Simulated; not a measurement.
# Au2LaAl3, PBE: a self-consistent calculation at fixed positions

Program: an electronic-structure code (development build), plane waves with its own PAW datasets. The cell is a known structure type with other elements put in, then strained and with its atoms displaced. It was generated, and needn't be a real material.

## Input

Lengths are in Å, energies in eV and positions fractional. Keys for the starting density, mixing and convergence are left out.

```yaml
crystal:
  lattice:
    - [5.834353, 0.007056, 0.007928]
    - [-2.911065, 5.065946, -0.007111]
    - [0.006084, -0.002788, 4.491345]
  atoms:
    - { symbol: Au, position: [0.330435, 0.687456, 0.975393] }
    - { symbol: Au, position: [0.651037, 0.302064, 0.971011] }
    - { symbol: La, position: [0.972474, 0.966943, 0.993999] }
    - { symbol: Al, position: [0.486033, 0.019157, 0.480464] }
    - { symbol: Al, position: [0.488609, 0.539477, 0.525408] }
    - { symbol: Al, position: [0.980067, 0.500912, 0.584959] }
kpoints:
  mp_grid: { grid: [4, 4, 4], shift: [0.5, 0.5, 0.5] }
magnetization:
  spin_polarized: false
scf:
  occupations: { method: fermi_dirac }
  lower_state_search: "off"
hamiltonian:
  pseudopotentials: { kind: paw }
  xc: pbe
basis:
  ecutwfc: 420
```

## Result

- Free energy: -34164.1684 eV per cell, -5694.0281 eV per atom (its zero depends on the PAW datasets)
- Energy extrapolated to zero smearing: -34164.1319 eV per cell
- Valence electrons: 58
- k-points at the start of the run: 32
- Spin: not polarised

Electrons near each atom are the smooth valence density's integral over a sphere (radii in Å: Au 1.40, La 1.40, Al 1.40). The spheres may overlap, only waves up to 11 Å⁻¹ are summed, and the values aren't ionic charges.

| Atom | Electrons |
|---|---|
| Au 1 | 17.96 |
| Au 2 | 17.95 |
| La 3 | 8.13 |
| Al 4 | 2.03 |
| Al 5 | 1.99 |
| Al 6 | 2.17 |

Long-wave Fourier components of the smooth valence density, as its integral over the cell times exp(-iG·r), in electrons:

| h k l | d, Å | Re | Im |
|---|---|---|---|
| 0 1 0 | 5.069 | -5.66 | 1.40 |
| 1 0 0 | 5.062 | -11.4 | 0.24 |
| 1 -1 0 | 5.052 | -13.5 | -0.79 |
| 0 0 1 | 4.491 | 32.4 | 6.15 |
| 0 1 -1 | 3.364 | -4.00 | 2.58 |
| 1 0 1 | 3.362 | -8.26 | -1.77 |
| 1 -1 1 | 3.361 | -9.55 | -3.11 |
| 0 1 1 | 3.360 | -3.45 | -1.32 |
| 1 0 -1 | 3.357 | -7.76 | 1.80 |
| 1 -1 -1 | 3.352 | -10.3 | 2.12 |
| 1 1 0 | 2.928 | 25.3 | 3.34 |
| 1 -2 0 | 2.921 | 25.2 | -1.43 |
| 2 -1 0 | 2.917 | 25.9 | 2.21 |
| 0 2 0 | 2.535 | -11.8 | 0.05 |

This state isn't known to be the ground state.
